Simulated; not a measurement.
# AuPd2, PBE +U with spin-orbit coupling: a self-consistent calculation at fixed positions

Program: an electronic-structure code (development build), plane waves with its own PAW datasets. The cell is a known structure type with other elements put in, then strained and with its atoms displaced. It was generated, and needn't be a real material.

## Input

Lengths are in Å, energies in eV and positions fractional. Keys for the starting density, mixing and convergence are left out.

```yaml
crystal:
  lattice:
    - [2.898508, 1.740691, -0.033741]
    - [2.859845, -1.677621, -0.003285]
    - [0.023271, 0.035, -4.11015]
  atoms:
    - { symbol: Au, position: [0.016635, 0.010049, 0.008674] }
    - { symbol: Pd, position: [0.761136, 0.607119, 0.664446] }
    - { symbol: Pd, position: [0.449434, 0.351713, 0.303337] }
kpoints:
  mp_grid: { grid: [6, 6, 5], shift: [0.5, 0.5, 0.0] }
magnetization:
  noncollinear: true
  spin_orbit: true
scf:
  occupations: { method: fermi_dirac }
hamiltonian:
  pseudopotentials: { kind: paw_fr }
  xc: pbe
  hubbard:
    projectors: all-electron-ortho-atomic
    sites: [{ species: Au, l: d, u_eff: 3.2 }]
basis:
  ecutwfc: 420
```

## Result

- Free energy: -27129.2560 eV per cell, -9043.0853 eV per atom (its zero depends on the PAW datasets)
- Energy extrapolated to zero smearing: -27129.2265 eV per cell
- Valence electrons: 55
- k-points at the start of the run: 90
- Spin: spinor wavefunctions, with every site's spin moment under 0.01 μB

Electrons near each atom are the smooth valence density's integral over a sphere (radii in Å: Au 1.40, Pd 1.40). The spheres may overlap, only waves up to 11 Å⁻¹ are summed, and the values aren't ionic charges.

| Atom | Electrons |
|---|---|
| Au 1 | 19.09 |
| Pd 2 | 18.12 |
| Pd 3 | 18.56 |

Eigenvalues of the Hubbard occupation matrices (spin and orbital together):

- Au 1 5d: 0.92 0.92 0.94 0.94 0.98 0.98 0.99 0.99 0.99 0.99

Long-wave Fourier components of the smooth valence density, as its integral over the cell times exp(-iG·r), in electrons:

| h k l | d, Å | Re | Im |
|---|---|---|---|
| 0 0 1 | 4.109 | 2.60 | -1.98 |
| 1 0 0 | 2.967 | 1.37 | 6.69 |
| 0 1 0 | 2.910 | -4.28 | -2.76 |
| 1 1 0 | 2.878 | 7.05 | 0.49 |
| 1 0 1 | 2.430 | 0.89 | 3.78 |
| 0 1 -1 | 2.385 | 26.8 | 0.42 |
| 1 0 -1 | 2.382 | 22.5 | -13.2 |
| 1 1 1 | 2.371 | 25.3 | -9.55 |
| 0 1 1 | 2.365 | 2.55 | -2.57 |
| 1 1 -1 | 2.345 | -2.90 | 7.68 |
| 0 0 2 | 2.055 | -2.42 | -2.82 |
| 1 -1 0 | 1.709 | 13.0 | -8.14 |
| 1 0 2 | 1.706 | 15.1 | -6.07 |
| 2 1 0 | 1.689 | 8.63 | -10.9 |

This state isn't known to be the ground state.
